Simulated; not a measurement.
# Gd2Pd2K2O6, PBE: a self-consistent calculation at fixed positions

Program: an electronic-structure code (development build), plane waves with its own PAW datasets. The cell is strained, with displaced atoms. It was generated, and needn't be a real material.

## Input

Lengths are in Å, energies in eV and positions fractional. Keys for the starting density, mixing and convergence are left out.

```yaml
crystal:
  lattice:
    - [0.063788, 3.821411, -0.075305]
    - [6.511522, -1.804481, -0.174241]
    - [2.063925, 0.166324, -7.386322]
  atoms:
    - { symbol: Gd, position: [0.623762, 0.305758, 0.917698] }
    - { symbol: Gd, position: [0.341252, 0.701261, 0.094411] }
    - { symbol: Pd, position: [0.985657, 0.039567, 0.230586] }
    - { symbol: Pd, position: [0.971116, 0.975781, 0.778165] }
    - { symbol: K, position: [0.377682, 0.743533, 0.542565] }
    - { symbol: K, position: [0.63925, 0.284084, 0.426274] }
    - { symbol: O, position: [0.808523, 0.663141, 0.861589] }
    - { symbol: O, position: [0.129866, 0.343952, 0.124298] }
    - { symbol: O, position: [0.47932, 0.012042, 0.805521] }
    - { symbol: O, position: [0.51619, 0.984637, 0.19972] }
    - { symbol: O, position: [0.070742, 0.280325, 0.742253] }
    - { symbol: O, position: [0.787184, 0.698271, 0.268524] }
kpoints:
  mp_grid: { grid: [5, 3, 3], shift: [0.5, 0.0, 0.5] }
magnetization:
  spin_polarized: false
scf:
  occupations: { method: fermi_dirac }
  lower_state_search: "off"
hamiltonian:
  pseudopotentials: { kind: paw }
  xc: pbe
basis:
  ecutwfc: 420
```

## Result

- Free energy: -39081.8666 eV per cell, -3256.8222 eV per atom (its zero depends on the PAW datasets)
- Energy extrapolated to zero smearing: -39081.0732 eV per cell
- Valence electrons: 126
- k-points at the start of the run: 23
- Spin: not polarised

Electrons near each atom are the smooth valence density's integral over a sphere (radii in Å: Gd 1.40, Pd 1.40, K 1.40, O 0.95). The spheres may overlap, only waves up to 11 Å⁻¹ are summed, and the values aren't ionic charges.

| Atom | Electrons |
|---|---|
| Gd 1 | 15.94 |
| Gd 2 | 15.94 |
| Pd 3 | 18.00 |
| Pd 4 | 17.99 |
| K 5 | 7.89 |
| K 6 | 7.90 |
| O 7 | 5.65 |
| O 8 | 5.69 |
| O 9 | 5.74 |
| O 10 | 5.80 |
| O 11 | 5.67 |
| O 12 | 5.63 |

Long-wave Fourier components of the smooth valence density, as its integral over the cell times exp(-iG·r), in electrons:

| h k l | d, Å | Re | Im |
|---|---|---|---|
| 0 0 1 | 7.312 | 28.1 | -2.26 |
| 0 1 0 | 6.244 | 21.8 | -1.03 |
| 0 1 1 | 5.658 | 6.20 | -0.21 |
| 0 1 -1 | 4.171 | -9.54 | -2.74 |
| 1 0 0 | 3.673 | 3.89 | 5.96 |
| 0 1 2 | 3.670 | -16.5 | 1.35 |
| 0 0 2 | 3.656 | -24.2 | 3.14 |
| 1 -1 0 | 3.630 | 5.23 | 5.85 |
| 1 0 1 | 3.458 | -7.42 | 1.34 |
| 1 -1 -1 | 3.321 | -12.5 | -1.91 |
| 0 2 1 | 3.243 | -13.4 | 1.39 |
| 1 -1 1 | 3.186 | 10.3 | 1.11 |
| 1 0 -1 | 3.131 | 3.79 | -2.58 |
| 0 2 0 | 3.122 | -8.21 | -0.37 |

This state isn't known to be the ground state.
